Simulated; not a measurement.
# Ir8Er4, a composed functional: a self-consistent calculation at fixed positions

Program: an electronic-structure code (development build), plane waves with its own PAW datasets. The cell is a known structure type with other elements put in, at an estimated volume. It was generated, and needn't be a real material.

## Input

Lengths are in Å, energies in eV and positions fractional. Keys for the starting density, mixing and convergence are left out.

```yaml
crystal:
  lattice:
    - [2.685806, 4.651952, 0.0]
    - [-2.685806, 4.651952, 0.0]
    - [0.0, 0.0, 8.768919]
  atoms:
    - { symbol: Ir, position: [0.0, 0.0, 0.0] }
    - { symbol: Ir, position: [0.0, 0.0, 0.5] }
    - { symbol: Ir, position: [0.833, 0.833, 0.25] }
    - { symbol: Ir, position: [0.167, 0.666, 0.75] }
    - { symbol: Ir, position: [0.334, 0.833, 0.25] }
    - { symbol: Ir, position: [0.167, 0.167, 0.75] }
    - { symbol: Ir, position: [0.833, 0.334, 0.25] }
    - { symbol: Ir, position: [0.666, 0.167, 0.75] }
    - { symbol: Er, position: [0.3333, 0.3334, 0.063] }
    - { symbol: Er, position: [0.6666, 0.6667, 0.563] }
    - { symbol: Er, position: [0.3333, 0.3334, 0.437] }
    - { symbol: Er, position: [0.6667, 0.6667, 0.937] }
kpoints:
  mp_grid: { grid: [4, 4, 2], shift: [0.0, 0.0, 0.5] }
magnetization:
  spin_polarized: false
scf:
  occupations: { method: methfessel_paxton, width: 0.0326 }
  lower_state_search: "off"
hamiltonian:
  pseudopotentials: { kind: paw }
  xc:
    exchange: { pbe: { weight: 1.0, kappa: 0.589, mu: 0.1891 } }
    correlation: pbe
basis:
  ecutwfc: 420
```

## Result

- Free energy: -143219.6470 eV per cell, -11934.9706 eV per atom (its zero depends on the PAW datasets)
- Energy extrapolated to zero smearing: -143219.6459 eV per cell
- Valence electrons: 224
- k-points at the start of the run: 10
- Spin: not polarised

Electrons near each atom are the smooth valence density's integral over a sphere (radii in Å: Ir 1.40, Er 1.40). The spheres may overlap, only waves up to 11 Å⁻¹ are summed, and the values aren't ionic charges.

| Atom | Electrons |
|---|---|
| Ir 1 | 16.03 |
| Ir 2 | 16.03 |
| Ir 3 | 16.05 |
| Ir 4 | 16.05 |
| Ir 5 | 16.05 |
| Ir 6 | 16.05 |
| Ir 7 | 16.05 |
| Ir 8 | 16.05 |
| Er 9 | 20.07 |
| Er 10 | 20.07 |
| Er 11 | 20.07 |
| Er 12 | 20.07 |

Long-wave Fourier components of the smooth valence density, as the integral over the cell of the density times exp(-iG·r), in electrons:

| h k l | d, Å | Re | Im |
|---|---|---|---|
| 0 1 0 | 4.652 | 3.99 | 0.01 |
| 1 0 0 | 4.652 | 4.00 | -0.01 |
| 1 1 0 | 4.652 | 4.00 | 0.01 |
| 0 0 2 | 4.385 | -2.66 | 0.00 |
| 0 1 1 | 4.109 | -1.01 | 0.01 |
| 0 1 -1 | 4.109 | 1.01 | -0.01 |
| 1 0 1 | 4.109 | -1.00 | 0.00 |
| 1 0 -1 | 4.109 | 1.02 | 0.01 |
| 1 1 1 | 4.109 | 1.00 | 0.00 |
| 1 1 -1 | 4.109 | -1.02 | 0.01 |
| 0 1 2 | 3.191 | -10.5 | 0.01 |
| 0 1 -2 | 3.191 | -10.5 | 0.01 |
| 1 0 2 | 3.191 | -10.5 | 0.00 |
| 1 0 -2 | 3.191 | -10.5 | -0.01 |

This state isn't known to be the ground state. Spin polarisation was switched off, and a magnetic state may lie much lower.
